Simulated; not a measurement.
# EuAg3Si2, PBE: a self-consistent calculation at fixed positions

Program: an electronic-structure code (development build), plane waves with its own PAW datasets. The system is an isolated atom, molecule or cluster in a periodic box.

## Input

Lengths are in Å, energies in eV and positions fractional. Keys for the starting density, mixing and convergence are left out.

```yaml
crystal:
  lattice:
    - [15.07558, 0.0, 0.0]
    - [0.0, 16.348046, 0.0]
    - [0.0, 0.0, 15.338744]
  atoms:
    - { symbol: Eu, position: [0.528293206, 0.496685322, 0.388708697], spin: 7 }
    - { symbol: Ag, position: [0.52493709, 0.497639911, 0.611291303] }
    - { symbol: Si, position: [0.604505885, 0.608566363, 0.538654407] }
    - { symbol: Si, position: [0.556815384, 0.364710443, 0.539572838] }
    - { symbol: Ag, position: [0.395494115, 0.39347275, 0.531107353] }
    - { symbol: Ag, position: [0.44463528, 0.635289557, 0.528721966] }
kpoints:
  mp_grid: { grid: [1, 1, 1], shift: [0.0, 0.0, 0.0] }
magnetization:
  spin_polarized: true
scf:
  occupations: { method: fermi_dirac }
hamiltonian:
  pseudopotentials: { kind: paw }
  xc: pbe
basis:
  ecutwfc: 420
```

## Result

- Free energy: -32802.7771 eV per cell, -5467.1295 eV per atom (its zero depends on the PAW datasets)
- Energy extrapolated to zero smearing: -32802.7398 eV per cell
- Valence electrons: 82
- k-points at the start of the run: 1
- Spin: collinear
- Total spin moment of the cell: about 7.9 μB

Electrons near each atom are the smooth valence density's integral over a sphere (radii in Å: Eu 1.40, Ag 1.40, Si 1.40). The spheres may overlap, only waves up to 11 Å⁻¹ are summed, and the values aren't ionic charges. The spin moments are the program's own, from other spheres that don't overlap.

| Atom | Electrons | Spin moment, μB |
|---|---|---|
| Eu 1 | 14.76 | 6.96 |
| Ag 2 | 18.09 | 0.01 |
| Si 3 | 3.00 | 0.11 |
| Si 4 | 2.95 | 0.13 |
| Ag 5 | 17.98 | 0.01 |
| Ag 6 | 17.99 | 0.01 |

Long-wave Fourier components of the smooth valence density, as its integral over the cell times exp(-iG·r), in electrons:

| h k l | d, Å | Re | Im |
|---|---|---|---|
| 0 1 0 | 16.348 | -67.6 | 1.35 |
| 0 0 1 | 15.339 | -71.2 | 10.6 |
| 1 0 0 | 15.076 | -73.5 | -8.15 |
| 0 1 1 | 11.186 | 57.4 | -9.52 |
| 0 1 -1 | 11.186 | 57.8 | 6.55 |
| 1 1 0 | 11.083 | 58.5 | 2.02 |
| 1 -1 0 | 11.083 | 63.8 | 7.17 |
| 1 0 1 | 10.752 | 65.7 | 0.01 |
| 1 0 -1 | 10.752 | 61.0 | 18.5 |
| 1 1 1 | 8.983 | -50.4 | 3.39 |
| 1 1 -1 | 8.983 | -47.8 | -9.50 |
| 1 -1 1 | 8.983 | -56.3 | -0.77 |
| 1 -1 -1 | 8.983 | -52.1 | -16.1 |
| 0 2 0 | 8.174 | 35.0 | 0.86 |

This state isn't known to be the ground state.
